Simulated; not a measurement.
# Hg4H12, r2SCAN: a self-consistent calculation at fixed positions

Program: an electronic-structure code (development build), plane waves with its own PAW datasets. The cell is a known structure type with other elements put in, then strained and with its atoms displaced. It was generated, and needn't be a real material.

## Input

Lengths are in Å, energies in eV and positions fractional. Keys for the starting density, mixing and convergence are left out.

```yaml
crystal:
  lattice:
    - [6.494925, -0.012209, -0.11179]
    - [-0.012209, 6.669204, 0.191955]
    - [-0.11179, 0.191955, 6.430749]
  atoms:
    - { symbol: Hg, position: [0.240555, 0.248039, 0.241437] }
    - { symbol: Hg, position: [0.250185, 0.762615, 0.754474] }
    - { symbol: Hg, position: [0.759219, 0.749814, 0.255769] }
    - { symbol: Hg, position: [0.75403, 0.254786, 0.749191] }
    - { symbol: H, position: [0.172275, 0.491403, 0.997945] }
    - { symbol: H, position: [0.992398, 0.689308, 0.499324] }
    - { symbol: H, position: [0.811045, 0.502184, 0.997199] }
    - { symbol: H, position: [0.002957, 0.321207, 0.508233] }
    - { symbol: H, position: [0.005797, 0.188506, 0.496261] }
    - { symbol: H, position: [0.516818, 0.00914, 0.683219] }
    - { symbol: H, position: [0.003741, 0.826168, 0.502134] }
    - { symbol: H, position: [0.511922, 0.023212, 0.307204] }
    - { symbol: H, position: [0.338187, 0.499542, 0.004984] }
    - { symbol: H, position: [0.501999, 0.994866, 0.188613] }
    - { symbol: H, position: [0.683555, 0.498499, 0.006151] }
    - { symbol: H, position: [0.502801, 0.997587, 0.805556] }
kpoints:
  mp_grid: { grid: [3, 3, 3], shift: [0.0, 0.5, 0.5] }
magnetization:
  spin_polarized: false
scf:
  occupations: { method: gaussian, width: 0.0507 }
  lower_state_search: "off"
hamiltonian:
  pseudopotentials: { kind: paw }
  xc: r2scan
basis:
  ecutwfc: 500
```

## Result

- Free energy: -55493.9089 eV per cell, -3468.3693 eV per atom (its zero depends on the PAW datasets)
- Energy extrapolated to zero smearing: -55493.9089 eV per cell
- Valence electrons: 92
- k-points at the start of the run: 14
- Spin: not polarised

Electrons near each atom are the smooth valence density's integral over a sphere (radii in Å: Hg 1.40, H 0.66). The spheres may overlap, only waves up to 11 Å⁻¹ are summed, and the values aren't ionic charges.

| Atom | Electrons |
|---|---|
| Hg 1 | 18.60 |
| Hg 2 | 18.59 |
| Hg 3 | 18.59 |
| Hg 4 | 18.58 |
| H 5 | 0.57 |
| H 6 | 0.66 |
| H 7 | 0.72 |
| H 8 | 0.68 |
| H 9 | 0.67 |
| H 10 | 0.76 |
| H 11 | 0.66 |
| H 12 | 0.75 |
| H 13 | 0.57 |
| H 14 | 0.75 |
| H 15 | 0.72 |
| H 16 | 0.75 |

Long-wave Fourier components of the smooth valence density, as its integral over the cell times exp(-iG·r), in electrons:

| h k l | d, Å | Re | Im |
|---|---|---|---|
| 0 1 0 | 6.660 | 1.17 | -0.25 |
| 1 0 0 | 6.492 | 2.42 | 0.27 |
| 0 0 1 | 6.420 | 0.71 | 0.02 |
| 0 1 1 | 4.763 | -3.14 | -0.24 |
| 1 -1 0 | 4.654 | -2.98 | -1.65 |
| 1 0 -1 | 4.645 | -3.16 | -0.43 |
| 1 1 0 | 4.644 | -3.16 | -2.45 |
| 0 1 -1 | 4.493 | -3.13 | -1.44 |
| 1 0 1 | 4.488 | -3.14 | -3.25 |
| 1 -1 -1 | 3.891 | -0.99 | 59.9 |
| 1 1 1 | 3.792 | 1.96 | 58.6 |
| 1 1 -1 | 3.734 | -1.60 | -58.7 |
| 1 -1 1 | 3.656 | 0.93 | -57.8 |
| 0 2 0 | 3.330 | -51.0 | 2.61 |

This state isn't known to be the ground state.
